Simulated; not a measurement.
# Cs2Cu4Cl6, LDA: a self-consistent calculation at fixed positions

Program: an electronic-structure code (development build), plane waves with its own PAW datasets. The cell is a slab in vacuum. It was generated, and needn't be a real material.

## Input

Lengths are in Å, energies in eV and positions fractional. Keys for the starting density, mixing and convergence are left out.

```yaml
crystal:
  lattice:
    - [5.543086, 0.0, 0.0]
    - [-0.465999, 7.668097, 0.0]
    - [0.0, 0.0, 23.09529183]
  atoms:
    - { symbol: Cs, position: [0.722109, 0.498807, 0.60550641] }
    - { symbol: Cs, position: [0.24657, 0.279287, 0.39782902] }
    - { symbol: Cu, position: [0.984292, 0.765382, 0.44921407] }
    - { symbol: Cu, position: [0.494461, 0.983119, 0.54546] }
    - { symbol: Cu, position: [0.036578, 0.011318, 0.55789178] }
    - { symbol: Cu, position: [0.510461, 0.744228, 0.43898267] }
    - { symbol: Cl, position: [0.74103, 0.98748, 0.46120796] }
    - { symbol: Cl, position: [0.243921, 0.760479, 0.53429398] }
    - { symbol: Cl, position: [0.735578, 0.515595, 0.44849368] }
    - { symbol: Cl, position: [0.200403, 0.228842, 0.54976199] }
    - { symbol: Cl, position: [0.252615, 0.812285, 0.36804038] }
    - { symbol: Cl, position: [0.717558, 0.955154, 0.63195962] }
kpoints:
  mp_grid: { grid: [3, 3, 1], shift: [0.0, 0.5, 0.0] }
magnetization:
  spin_polarized: false
scf:
  occupations: { method: fermi_dirac }
  lower_state_search: "off"
hamiltonian:
  pseudopotentials: { kind: paw }
  xc: lda
efield:
  axis: 3
  dipole_correction: true
  amplitude: -0.05
basis:
  ecutwfc: 420
```

## Result

- Free energy: -43506.1556 eV per cell, -3625.5130 eV per atom (its zero depends on the PAW datasets)
- Energy extrapolated to zero smearing: -43506.1556 eV per cell
- Valence electrons: 136
- k-points at the start of the run: 5
- Spin: not polarised

Electrons near each atom are the smooth valence density's integral over a sphere (radii in Å: Cs 1.40, Cu 1.40, Cl 1.28). The spheres may overlap, only waves up to 11 Å⁻¹ are summed, and the values aren't ionic charges.

| Atom | Electrons |
|---|---|
| Cs 1 | 6.66 |
| Cs 2 | 6.66 |
| Cu 3 | 18.63 |
| Cu 4 | 18.68 |
| Cu 5 | 19.14 |
| Cu 6 | 18.73 |
| Cl 7 | 6.30 |
| Cl 8 | 6.32 |
| Cl 9 | 6.26 |
| Cl 10 | 6.58 |
| Cl 11 | 6.20 |
| Cl 12 | 6.18 |

Long-wave Fourier components of the smooth valence density, as its integral over the cell times exp(-iG·r), in electrons:

| h k l | d, Å | Re | Im |
|---|---|---|---|
| 0 0 1 | 23.095 | -121 | -1.05 |
| 0 0 2 | 11.548 | 83.9 | 1.91 |
| 0 0 3 | 7.698 | -39.5 | -2.29 |
| 0 1 0 | 7.668 | 38.5 | 38.4 |
| 0 1 1 | 7.277 | -23.3 | -23.9 |
| 0 1 -1 | 7.277 | -47.5 | -46.2 |
| 0 1 2 | 6.388 | 5.64 | 5.91 |
| 0 1 -2 | 6.388 | 49.5 | 46.8 |
| 0 0 4 | 5.774 | 2.88 | 1.89 |
| 1 0 0 | 5.533 | -1.58 | -1.68 |
| 0 1 3 | 5.433 | 9.90 | 10.9 |
| 0 1 -3 | 5.433 | -46.4 | -42.6 |
| 1 0 1 | 5.381 | -6.07 | 3.13 |
| 1 0 -1 | 5.381 | 8.11 | 0.17 |

This state isn't known to be the ground state.
